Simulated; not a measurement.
# Se2Ge8Na4, r2SCAN: a self-consistent calculation at fixed positions

Program: an electronic-structure code (development build), plane waves with its own PAW datasets. The cell is a known structure type with other elements put in, at an estimated volume. It was generated, and needn't be a real material.

## Input

Lengths are in Å, energies in eV and positions fractional. Keys for the starting density, mixing and convergence are left out.

```yaml
crystal:
  lattice:
    - [-3.452786, 0.0, 5.753511]
    - [3.452786, 0.0, 5.753511]
    - [3.452786, 7.127492, 0.0]
  atoms:
    - { symbol: Se, position: [0.125, 0.125, 0.25] }
    - { symbol: Se, position: [0.875, 0.875, 0.75] }
    - { symbol: Ge, position: [0.3036, 0.1386, 0.1018] }
    - { symbol: Ge, position: [0.1386, 0.3036, 0.3982] }
    - { symbol: Ge, position: [0.2596, 0.7982, 0.3982] }
    - { symbol: Ge, position: [0.7982, 0.2596, 0.1018] }
    - { symbol: Ge, position: [0.6964, 0.8614, 0.8982] }
    - { symbol: Ge, position: [0.8614, 0.6964, 0.6018] }
    - { symbol: Ge, position: [0.7404, 0.2018, 0.6018] }
    - { symbol: Ge, position: [0.2018, 0.7404, 0.8982] }
    - { symbol: Na, position: [0.441, 0.441, 0.25] }
    - { symbol: Na, position: [0.809, 0.809, 0.25] }
    - { symbol: Na, position: [0.559, 0.559, 0.75] }
    - { symbol: Na, position: [0.191, 0.191, 0.75] }
kpoints:
  mp_grid: { grid: [4, 4, 3], shift: [0.5, 0.5, 0.5] }
magnetization:
  spin_polarized: false
scf:
  occupations: { method: fermi_dirac }
  lower_state_search: "off"
hamiltonian:
  pseudopotentials: { kind: paw }
  xc: r2scan
basis:
  ecutwfc: 500
```

## Result

- Free energy: -51300.4506 eV per cell, -3664.3179 eV per atom (its zero depends on the PAW datasets)
- Energy extrapolated to zero smearing: -51300.3659 eV per cell
- Valence electrons: 180
- k-points at the start of the run: 16
- Spin: not polarised

Electrons near each atom are the smooth valence density's integral over a sphere (radii in Å: Se 1.40, Ge 1.40, Na 1.40). The spheres may overlap, only waves up to 11 Å⁻¹ are summed, and the values aren't ionic charges.

| Atom | Electrons |
|---|---|
| Se 1 | 17.85 |
| Se 2 | 17.85 |
| Ge 3 | 13.73 |
| Ge 4 | 13.73 |
| Ge 5 | 13.73 |
| Ge 6 | 13.73 |
| Ge 7 | 13.73 |
| Ge 8 | 13.73 |
| Ge 9 | 13.73 |
| Ge 10 | 13.73 |
| Na 11 | 8.50 |
| Na 12 | 8.50 |
| Na 13 | 8.50 |
| Na 14 | 8.50 |

Long-wave Fourier components of the smooth valence density, as its integral over the cell times exp(-iG·r), in electrons:

| h k l | d, Å | Re | Im |
|---|---|---|---|
| 0 1 0 | 5.468 | 24.1 | 0.00 |
| 0 1 1 | 5.468 | -24.1 | 0.00 |
| 1 0 0 | 5.468 | 24.1 | 0.00 |
| 1 0 -1 | 5.468 | 24.1 | 0.00 |
| 1 1 1 | 4.477 | -25.3 | 0.00 |
| 1 1 -1 | 4.477 | 25.3 | 0.00 |
| 1 0 1 | 3.706 | -42.2 | 0.00 |
| 0 1 2 | 3.706 | -42.2 | 0.00 |
| 0 1 -1 | 3.706 | 42.2 | 0.00 |
| 1 0 -2 | 3.706 | -42.2 | 0.00 |
| 0 0 2 | 3.564 | -27.7 | 0.00 |
| 2 1 0 | 3.264 | -48.6 | 0.00 |
| 2 1 -1 | 3.264 | 48.6 | 0.00 |
| 1 2 1 | 3.264 | -48.6 | 0.00 |

This state isn't known to be the ground state.
